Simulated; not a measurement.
# Tm4Pd4Bi2, PBE: a self-consistent calculation at fixed positions

Program: an electronic-structure code (development build), plane waves with its own PAW datasets. The cell is a known structure type with other elements put in, at an estimated volume. It was generated, and needn't be a real material.

## Input

Lengths are in Å, energies in eV and positions fractional. Keys for the starting density, mixing and convergence are left out.

```yaml
crystal:
  lattice:
    - [7.6499068, 0.0, 0.0]
    - [0.0, 7.6499068, 0.0]
    - [0.0, 0.0, 3.58486783]
  atoms:
    - { symbol: Tm, position: [0.1692, 0.6692, 0.5] }
    - { symbol: Tm, position: [0.3308, 0.1692, 0.5] }
    - { symbol: Tm, position: [0.8308, 0.3308, 0.5] }
    - { symbol: Tm, position: [0.6692, 0.8308, 0.5] }
    - { symbol: Pd, position: [0.3711, 0.8711, 0.0] }
    - { symbol: Pd, position: [0.1289, 0.3711, 0.0] }
    - { symbol: Pd, position: [0.6289, 0.1289, 0.0] }
    - { symbol: Pd, position: [0.8711, 0.6289, 0.0] }
    - { symbol: Bi, position: [0.0, 0.0, 0.0] }
    - { symbol: Bi, position: [0.5, 0.5, 0.0] }
kpoints:
  mp_grid: { grid: [3, 3, 5], shift: [0.5, 0.5, 0.0] }
magnetization:
  spin_polarized: true
scf:
  occupations: { method: methfessel_paxton, width: 0.0164 }
hamiltonian:
  pseudopotentials: { kind: paw }
  xc: pbe
basis:
  ecutwfc: 420
```

## Result

- Free energy: -104338.0168 eV per cell, -10433.8017 eV per atom (its zero depends on the PAW datasets)
- Energy extrapolated to zero smearing: -104338.0167 eV per cell
- Valence electrons: 194
- k-points at the start of the run: 23 (the crystal's symmetry wasn't imposed)
- Spin: collinear
- Total spin moment of the cell: about 5.6 μB

Electrons near each atom are the smooth valence density's integral over a sphere (radii in Å: Tm 1.40, Pd 1.40, Bi 1.40). The spheres may overlap, only waves up to 11 Å⁻¹ are summed, and the values aren't ionic charges. The spin moments are the program's own, from other spheres that don't overlap.

| Atom | Electrons | Spin moment, μB |
|---|---|---|
| Tm 1 | 20.97 | 1.41 |
| Tm 2 | 20.97 | 1.41 |
| Tm 3 | 20.97 | 1.41 |
| Tm 4 | 20.97 | 1.41 |
| Pd 5 | 17.40 | 0.01 |
| Pd 6 | 17.40 | 0.01 |
| Pd 7 | 17.40 | 0.01 |
| Pd 8 | 17.40 | 0.01 |
| Bi 9 | 12.96 | 0.01 |
| Bi 10 | 12.96 | 0.01 |

Long-wave Fourier components of the smooth valence density, as its integral over the cell times exp(-iG·r), in electrons:

| h k l | d, Å | Re | Im |
|---|---|---|---|
| 1 1 0 | 5.409 | -24.6 | 0.00 |
| 1 -1 0 | 5.409 | -24.6 | 0.00 |
| 0 2 0 | 3.825 | -20.3 | 0.00 |
| 2 0 0 | 3.825 | -20.3 | 0.00 |
| 0 0 1 | 3.585 | 2.56 | 0.00 |
| 1 2 0 | 3.421 | -13.0 | 0.00 |
| 1 -2 0 | 3.421 | 13.0 | 0.00 |
| 2 1 0 | 3.421 | 13.0 | 0.00 |
| 2 -1 0 | 3.421 | -13.0 | 0.00 |
| 1 1 1 | 2.988 | 8.42 | 0.00 |
| 1 1 -1 | 2.988 | 8.41 | 0.00 |
| 1 -1 1 | 2.988 | 8.41 | 0.00 |
| 1 -1 -1 | 2.988 | 8.41 | 0.00 |
| 2 2 0 | 2.705 | 30.6 | 0.00 |

A later search on this cell and these settings reached a state 1.5 meV per atom lower, so the state above isn't the ground state. An open f shell has many self-consistent states, and a run often ends in a higher one.
